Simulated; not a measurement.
# N2Ti2I2, r2SCAN: a self-consistent calculation at fixed positions

Program: an electronic-structure code (development build), plane waves with its own PAW datasets. The cell is a slab in vacuum. It was generated, and needn't be a real material.

## Input

Lengths are in Å, energies in eV and positions fractional. Keys for the starting density, mixing and convergence are left out.

```yaml
crystal:
  lattice:
    - [9.390917, 0.0, 0.0]
    - [0.062289, -3.962864, 0.0]
    - [0.0, 0.0, 19.64278512]
  atoms:
    - { symbol: "N", position: [0.87087, 0.013613, 0.56727114] }
    - { symbol: "N", position: [0.959373, 0.502304, 0.48559062] }
    - { symbol: Ti, position: [0.007475, 0.018365, 0.48863515] }
    - { symbol: Ti, position: [0.810054, 0.503706, 0.54854151] }
    - { symbol: I, position: [0.29333, 0.965256, 0.4446595] }
    - { symbol: I, position: [0.663219, 0.502448, 0.43272886] }
kpoints:
  mp_grid: { grid: [2, 5, 1], shift: [0.0, 0.5, 0.0] }
magnetization:
  spin_polarized: false
scf:
  occupations: { method: fermi_dirac, width: 0.0511 }
  lower_state_search: "off"
hamiltonian:
  pseudopotentials: { kind: paw }
  xc: r2scan
efield:
  axis: 3
  dipole_correction: true
basis:
  ecutwfc: 500
```

## Result

- Free energy: -20838.2709 eV per cell, -3473.0451 eV per atom (its zero depends on the PAW datasets)
- Energy extrapolated to zero smearing: -20838.2708 eV per cell
- Valence electrons: 68
- k-points at the start of the run: 6
- Spin: not polarised

Electrons near each atom are the smooth valence density's integral over a sphere (radii in Å: N 1.02, Ti 1.40, I 1.40). The spheres may overlap, only waves up to 11 Å⁻¹ are summed, and the values aren't ionic charges.

| Atom | Electrons |
|---|---|
| N 1 | 4.79 |
| N 2 | 4.92 |
| Ti 3 | 11.00 |
| Ti 4 | 11.22 |
| I 5 | 15.07 |
| I 6 | 15.11 |

Long-wave Fourier components of the smooth valence density, as the integral over the cell of the density times exp(-iG·r), in electrons:

| h k l | d, Å | Re | Im |
|---|---|---|---|
| 0 0 1 | 19.643 | -63.6 | -8.37 |
| 0 0 2 | 9.821 | 51.4 | 14.8 |
| 1 0 0 | 9.390 | 10.7 | 12.7 |
| 1 0 1 | 8.472 | -15.0 | -5.27 |
| 1 0 -1 | 8.472 | -6.93 | -17.8 |
| 1 0 2 | 6.787 | 19.4 | -2.62 |
| 1 0 -2 | 6.787 | 4.15 | 19.3 |
| 0 0 3 | 6.548 | -34.6 | -18.1 |
| 1 0 3 | 5.371 | -23.1 | 9.02 |
| 1 0 -3 | 5.371 | -2.36 | -17.0 |
| 0 0 4 | 4.911 | 17.1 | 18.1 |
| 2 0 0 | 4.695 | -11.8 | 7.24 |
| 2 0 1 | 4.566 | 3.98 | -3.62 |
| 2 0 -1 | 4.566 | 16.3 | -10.6 |

This state isn't known to be the ground state.
